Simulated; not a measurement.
# OsClF2, a composed functional: a self-consistent calculation at fixed positions

Program: an electronic-structure code (development build), plane waves with its own PAW datasets. The system is an isolated atom, molecule or cluster in a periodic box.

## Input

Lengths are in Å, energies in eV and positions fractional. Keys for the starting density, mixing and convergence are left out.

```yaml
crystal:
  lattice:
    - [11.759101, 0.0, 0.0]
    - [0.0, 13.179466, 0.0]
    - [0.0, 0.0, 12.255224]
  atoms:
    - { symbol: Os, position: [0.491467752, 0.526184464, 0.485386843], spin: 2 }
    - { symbol: Cl, position: [0.410050551, 0.36585898, 0.463132418] }
    - { symbol: F, position: [0.45695838, 0.63414102, 0.393450657] }
    - { symbol: F, position: [0.589949449, 0.54661783, 0.606549343] }
kpoints:
  mp_grid: { grid: [1, 1, 1], shift: [0.0, 0.0, 0.0] }
magnetization:
  spin_polarized: true
scf:
  occupations: { method: fermi_dirac, width: 0.0186 }
hamiltonian:
  pseudopotentials: { kind: paw }
  xc: { exchange: { slater: 0.12, rpbe: 0.88 }, correlation: pbe }
basis:
  ecutwfc: 420
```

## Result

- Free energy: -14040.5052 eV per cell, -3510.1263 eV per atom (its zero depends on the PAW datasets)
- Energy extrapolated to zero smearing: -14040.5051 eV per cell
- Valence electrons: 37
- k-points at the start of the run: 1
- Spin: collinear
- Total spin moment of the cell: about 3.0 μB

Electrons near each atom are the smooth valence density's integral over a sphere (radii in Å: Os 1.40, Cl 1.28, F 0.96). The spheres may overlap, only waves up to 11 Å⁻¹ are summed, and the values aren't ionic charges. The spin moments are the program's own, from other spheres that don't overlap.

| Atom | Electrons | Spin moment, μB |
|---|---|---|
| Os 1 | 14.73 | 1.30 |
| Cl 2 | 6.15 | 0.14 |
| F 3 | 6.68 | 0.16 |
| F 4 | 6.65 | 0.15 |

Long-wave Fourier components of the smooth valence density, as its integral over the cell times exp(-iG·r), in electrons:

| h k l | d, Å | Re | Im |
|---|---|---|---|
| 0 1 0 | 13.180 | -30.9 | 4.65 |
| 0 0 1 | 12.255 | -32.6 | -2.91 |
| 1 0 0 | 11.759 | -33.3 | -2.52 |
| 0 1 1 | 8.975 | 28.4 | -2.19 |
| 0 1 -1 | 8.975 | 26.2 | -4.26 |
| 1 1 0 | 8.774 | 25.8 | -4.14 |
| 1 -1 0 | 8.774 | 30.0 | 5.66 |
| 1 0 1 | 8.485 | 25.1 | 5.75 |
| 1 0 -1 | 8.485 | 33.6 | -0.39 |
| 1 1 1 | 7.134 | -20.6 | 0.16 |
| 1 1 -1 | 7.134 | -24.9 | 4.73 |
| 1 -1 1 | 7.134 | -22.1 | -5.07 |
| 1 -1 -1 | 7.134 | -31.6 | -4.26 |
| 0 2 0 | 6.590 | 17.1 | -8.73 |

This state isn't known to be the ground state.
